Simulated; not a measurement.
# Fe2As4, PBE: a self-consistent calculation at fixed positions

Program: an electronic-structure code (development build), plane waves with its own PAW datasets. The cell matches entry 9012340 of the Crystallography Open Database, at 0.985 times its volume per atom.

## Input

Lengths are in Å, energies in eV and positions fractional. Keys for the starting density, mixing and convergence are left out.

```yaml
crystal:
  lattice:
    - [5.273874, 0.0, 0.0]
    - [0.0, 5.954191, 0.0]
    - [0.0, 0.0, 2.867839]
  atoms:
    - { symbol: Fe, position: [0.0, 0.0, 0.0] }
    - { symbol: Fe, position: [0.5, 0.5, 0.5] }
    - { symbol: As, position: [0.176, 0.3625, 0.0] }
    - { symbol: As, position: [0.824, 0.6375, 0.0] }
    - { symbol: As, position: [0.676, 0.1375, 0.5] }
    - { symbol: As, position: [0.324, 0.8625, 0.5] }
kpoints:
  mp_grid: { grid: [4, 3, 6], shift: [0.5, 0.5, 0.0] }
magnetization:
  spin_polarized: false
scf:
  occupations: { method: fermi_dirac }
  lower_state_search: "off"
hamiltonian:
  pseudopotentials: { kind: paw }
  xc: pbe
basis:
  ecutwfc: 420
```

## Result

- Free energy: -28387.0803 eV per cell, -4731.1800 eV per atom (its zero depends on the PAW datasets)
- Energy extrapolated to zero smearing: -28387.0591 eV per cell
- Valence electrons: 92
- k-points at the start of the run: 16
- Spin: not polarised

Electrons near each atom are the smooth valence density's integral over a sphere (radii in Å: Fe 1.40, As 1.40). The spheres may overlap, only waves up to 11 Å⁻¹ are summed, and the values aren't ionic charges.

| Atom | Electrons |
|---|---|
| Fe 1 | 16.31 |
| Fe 2 | 16.31 |
| As 3 | 14.30 |
| As 4 | 14.30 |
| As 5 | 14.30 |
| As 6 | 14.30 |

Long-wave Fourier components of the smooth valence density, as its integral over the cell times exp(-iG·r), in electrons:

| h k l | d, Å | Re | Im |
|---|---|---|---|
| 1 1 0 | 3.948 | 12.6 | 0.00 |
| 1 -1 0 | 3.948 | 12.6 | 0.00 |
| 0 2 0 | 2.977 | 16.6 | 0.00 |
| 2 0 0 | 2.637 | -0.78 | 0.00 |
| 1 2 0 | 2.592 | 31.7 | 0.00 |
| 1 -2 0 | 2.592 | -31.7 | 0.00 |
| 0 1 1 | 2.584 | -2.54 | 0.00 |
| 0 1 -1 | 2.584 | -2.54 | 0.00 |
| 1 0 1 | 2.519 | 36.5 | 0.00 |
| 1 0 -1 | 2.519 | 36.5 | 0.00 |
| 2 1 0 | 2.411 | -20.8 | 0.00 |
| 2 -1 0 | 2.411 | 20.8 | 0.00 |
| 1 1 1 | 2.320 | -22.4 | 0.00 |
| 1 1 -1 | 2.320 | -22.4 | 0.00 |

This state isn't known to be the ground state.
